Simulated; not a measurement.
# Lu8As6, PBE: a self-consistent calculation at fixed positions

Program: an electronic-structure code (development build), plane waves with its own PAW datasets. The cell is a known structure type with other elements put in, then strained and with its atoms displaced. It was generated, and needn't be a real material.

## Input

Lengths are in Å, energies in eV and positions fractional. Keys for the starting density, mixing and convergence are left out.

```yaml
crystal:
  lattice:
    - [6.098107, 3.602723, 2.57168]
    - [-6.160585, 3.594562, 2.739818]
    - [-0.038307, -7.106356, 2.524378]
  atoms:
    - { symbol: Lu, position: [0.408613, 0.377262, 0.402407] }
    - { symbol: Lu, position: [0.874817, 0.85306, 0.857505] }
    - { symbol: Lu, position: [0.24468, 0.744722, 0.109211] }
    - { symbol: Lu, position: [0.107729, 0.236874, 0.723889] }
    - { symbol: Lu, position: [0.716157, 0.056961, 0.23077] }
    - { symbol: Lu, position: [0.57559, 0.243929, 0.730585] }
    - { symbol: Lu, position: [0.229661, 0.768722, 0.595665] }
    - { symbol: Lu, position: [0.748558, 0.591501, 0.242315] }
    - { symbol: As, position: [0.102826, 0.993545, 0.35393] }
    - { symbol: As, position: [0.358765, 0.139233, 0.022128] }
    - { symbol: As, position: [0.994196, 0.335664, 0.138659] }
    - { symbol: As, position: [0.85364, 0.502249, 0.651539] }
    - { symbol: As, position: [0.479874, 0.612996, 0.819915] }
    - { symbol: As, position: [0.628045, 0.90568, 0.5388] }
kpoints:
  mp_grid: { grid: [3, 3, 3], shift: [0.5, 0.0, 0.0] }
magnetization:
  spin_polarized: false
scf:
  occupations: { method: fermi_dirac, width: 0.0146 }
  lower_state_search: "off"
hamiltonian:
  pseudopotentials: { kind: paw }
  xc: pbe
basis:
  ecutwfc: 420
```

## Result

- Free energy: -147008.7670 eV per cell, -10500.6262 eV per atom (its zero depends on the PAW datasets)
- Energy extrapolated to zero smearing: -147008.7615 eV per cell
- Valence electrons: 290
- k-points at the start of the run: 14
- Spin: not polarised

Electrons near each atom are the smooth valence density's integral over a sphere (radii in Å: Lu 1.40, As 1.40). The spheres may overlap, only waves up to 11 Å⁻¹ are summed, and the values aren't ionic charges.

| Atom | Electrons |
|---|---|
| Lu 1 | 22.96 |
| Lu 2 | 22.98 |
| Lu 3 | 22.79 |
| Lu 4 | 22.82 |
| Lu 5 | 22.81 |
| Lu 6 | 22.93 |
| Lu 7 | 22.81 |
| Lu 8 | 22.78 |
| As 9 | 14.19 |
| As 10 | 14.16 |
| As 11 | 14.00 |
| As 12 | 14.22 |
| As 13 | 14.16 |
| As 14 | 14.15 |

Long-wave Fourier components of the smooth valence density, as its integral over the cell times exp(-iG·r), in electrons:

| h k l | d, Å | Re | Im |
|---|---|---|---|
| 0 1 0 | 6.413 | 6.98 | 1.61 |
| 1 0 0 | 6.275 | -5.65 | 0.27 |
| 0 0 1 | 6.250 | -9.46 | 6.39 |
| 1 0 -1 | 6.171 | 5.22 | 2.91 |
| 0 1 -1 | 6.161 | 1.15 | 8.99 |
| 1 -1 0 | 6.128 | 9.10 | -14.1 |
| 1 1 -1 | 4.468 | -4.82 | -0.84 |
| 1 -1 -1 | 4.425 | -5.79 | -3.99 |
| 1 -1 1 | 4.327 | -0.32 | 11.8 |
| 1 1 0 | 3.706 | 13.4 | 13.9 |
| 0 1 1 | 3.689 | 13.8 | 4.93 |
| 0 2 -1 | 3.634 | -0.90 | 24.4 |
| 1 0 1 | 3.634 | 20.8 | 4.90 |
| 1 -2 0 | 3.615 | -12.3 | 43.7 |

This state isn't known to be the ground state.
